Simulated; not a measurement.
# Cl6Al2, PBE: a self-consistent calculation at fixed positions

Program: an electronic-structure code (development build), plane waves with its own PAW datasets. The cell is strained, with displaced atoms. It was generated, and needn't be a real material.

## Input

Lengths are in Å, energies in eV and positions fractional. Keys for the starting density, mixing and convergence are left out.

```yaml
crystal:
  lattice:
    - [5.352067, 3.124343, 0.018556]
    - [-1.736234, 3.041571, 0.036595]
    - [3.522063, 0.132115, 8.802718]
  atoms:
    - { symbol: Cl, position: [0.01024, 0.992899, 0.001515] }
    - { symbol: Cl, position: [0.493444, 0.52004, 0.009209] }
    - { symbol: Cl, position: [0.009837, 0.652513, 0.325773] }
    - { symbol: Cl, position: [0.504872, 0.187683, 0.33614] }
    - { symbol: Cl, position: [0.006371, 0.299454, 0.659821] }
    - { symbol: Cl, position: [0.48402, 0.838304, 0.669044] }
    - { symbol: Al, position: [0.256447, 0.762006, 0.497322] }
    - { symbol: Al, position: [0.737386, 0.263266, 0.507455] }
kpoints:
  mp_grid: { grid: [3, 5, 2], shift: [0.0, 0.5, 0.5] }
magnetization:
  spin_polarized: false
scf:
  occupations: { method: fermi_dirac, width: 0.0111 }
  lower_state_search: "off"
hamiltonian:
  pseudopotentials: { kind: paw }
  xc: pbe
basis:
  ecutwfc: 420
```

## Result

- Free energy: -7556.0997 eV per cell, -944.5125 eV per atom (its zero depends on the PAW datasets)
- Energy extrapolated to zero smearing: -7556.0972 eV per cell
- Valence electrons: 48
- k-points at the start of the run: 15
- Spin: not polarised

Electrons near each atom are the smooth valence density's integral over a sphere (radii in Å: Cl 1.28, Al 1.40). The spheres may overlap, only waves up to 11 Å⁻¹ are summed, and the values aren't ionic charges.

| Atom | Electrons |
|---|---|
| Cl 1 | 5.98 |
| Cl 2 | 5.98 |
| Cl 3 | 6.13 |
| Cl 4 | 6.18 |
| Cl 5 | 6.19 |
| Cl 6 | 6.19 |
| Al 7 | 1.97 |
| Al 8 | 1.91 |

Long-wave Fourier components of the smooth valence density, as the integral over the cell of the density times exp(-iG·r), in electrons:

| h k l | d, Å | Re | Im |
|---|---|---|---|
| 0 0 1 | 8.810 | -4.19 | -0.58 |
| 1 0 1 | 5.857 | 0.63 | -0.22 |
| 1 0 0 | 5.835 | -0.15 | -1.60 |
| 0 0 2 | 4.405 | 3.03 | -1.01 |
| 1 0 2 | 4.275 | -0.57 | -0.14 |
| 1 0 -1 | 4.251 | -0.23 | -0.05 |
| 0 1 0 | 3.448 | 0.14 | -0.17 |
| 0 1 -1 | 3.421 | -0.13 | -0.23 |
| 2 0 1 | 3.098 | 0.03 | -0.41 |
| 1 0 3 | 3.071 | 0.01 | 0.81 |
| 1 1 0 | 3.061 | 2.15 | -0.61 |
| 1 0 -2 | 3.056 | 0.22 | 0.03 |
| 1 -1 1 | 3.036 | 0.74 | 0.29 |
| 0 1 1 | 3.035 | -0.02 | 2.85 |

This state isn't known to be the ground state.
